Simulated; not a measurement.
# S8Ta2Sc4, PBE: a self-consistent calculation at fixed positions

Program: an electronic-structure code (development build), plane waves with its own PAW datasets. The cell is a known structure type with other elements put in, then strained and with its atoms displaced. It was generated, and needn't be a real material.

## Input

Lengths are in Å, energies in eV and positions fractional. Keys for the starting density, mixing and convergence are left out.

```yaml
crystal:
  lattice:
    - [0.094231, 4.922026, 4.970843]
    - [5.456647, -0.106434, 5.171508]
    - [5.469252, 5.135296, -0.119039]
  atoms:
    - { symbol: S, position: [0.419733, 0.371805, 0.357726] }
    - { symbol: S, position: [0.409426, 0.880228, 0.88574] }
    - { symbol: S, position: [0.394132, 0.371953, 0.835071] }
    - { symbol: S, position: [0.871678, 0.32545, 0.909032] }
    - { symbol: S, position: [0.854522, 0.378544, 0.39946] }
    - { symbol: S, position: [0.844489, 0.880681, 0.87674] }
    - { symbol: S, position: [0.412533, 0.849775, 0.355413] }
    - { symbol: S, position: [0.857956, 0.883819, 0.414035] }
    - { symbol: Ta, position: [0.036277, 0.995119, 0.961994] }
    - { symbol: Ta, position: [0.242901, 0.241342, 0.28834] }
    - { symbol: Sc, position: [0.619557, 0.636137, 0.629927] }
    - { symbol: Sc, position: [0.115583, 0.632066, 0.625235] }
    - { symbol: Sc, position: [0.619016, 0.647596, 0.116646] }
    - { symbol: Sc, position: [0.607634, 0.157885, 0.610975] }
kpoints:
  mp_grid: { grid: [3, 3, 3], shift: [0.5, 0.0, 0.5] }
magnetization:
  spin_polarized: false
scf:
  occupations: { method: fermi_dirac }
  lower_state_search: "off"
hamiltonian:
  pseudopotentials: { kind: paw }
  xc: pbe
basis:
  ecutwfc: 420
```

## Result

- Free energy: -35638.1123 eV per cell, -2545.5794 eV per atom (its zero depends on the PAW datasets)
- Energy extrapolated to zero smearing: -35637.9150 eV per cell
- Valence electrons: 118
- k-points at the start of the run: 14
- Spin: not polarised

Electrons near each atom are the smooth valence density's integral over a sphere (radii in Å: S 1.32, Ta 1.40, Sc 1.40). The spheres may overlap, only waves up to 11 Å⁻¹ are summed, and the values aren't ionic charges.

| Atom | Electrons |
|---|---|
| S 1 | 5.71 |
| S 2 | 5.82 |
| S 3 | 5.49 |
| S 4 | 5.70 |
| S 5 | 5.64 |
| S 6 | 5.60 |
| S 7 | 5.56 |
| S 8 | 5.47 |
| Ta 9 | 11.65 |
| Ta 10 | 11.28 |
| Sc 11 | 9.66 |
| Sc 12 | 9.63 |
| Sc 13 | 10.04 |
| Sc 14 | 10.06 |

Long-wave Fourier components of the smooth valence density, as its integral over the cell times exp(-iG·r), in electrons:

| h k l | d, Å | Re | Im |
|---|---|---|---|
| 0 0 1 | 6.146 | -5.82 | 5.71 |
| 0 1 0 | 6.126 | -0.34 | 2.24 |
| 1 1 1 | 5.945 | -3.98 | -4.87 |
| 1 0 0 | 5.807 | -7.24 | 3.94 |
| 0 1 1 | 5.414 | 2.96 | 5.05 |
| 1 1 0 | 5.123 | 0.57 | -2.71 |
| 1 0 1 | 5.074 | 0.61 | 2.17 |
| 1 2 1 | 3.752 | 16.4 | -3.23 |
| 1 1 2 | 3.742 | 15.4 | -1.41 |
| 0 1 -1 | 3.724 | 16.5 | 2.04 |
| 1 0 -1 | 3.691 | 14.6 | -2.55 |
| 1 -1 0 | 3.664 | 16.2 | -0.69 |
| 2 1 1 | 3.497 | 16.1 | -0.46 |
| 0 1 2 | 3.253 | 21.1 | 20.0 |

This state isn't known to be the ground state.
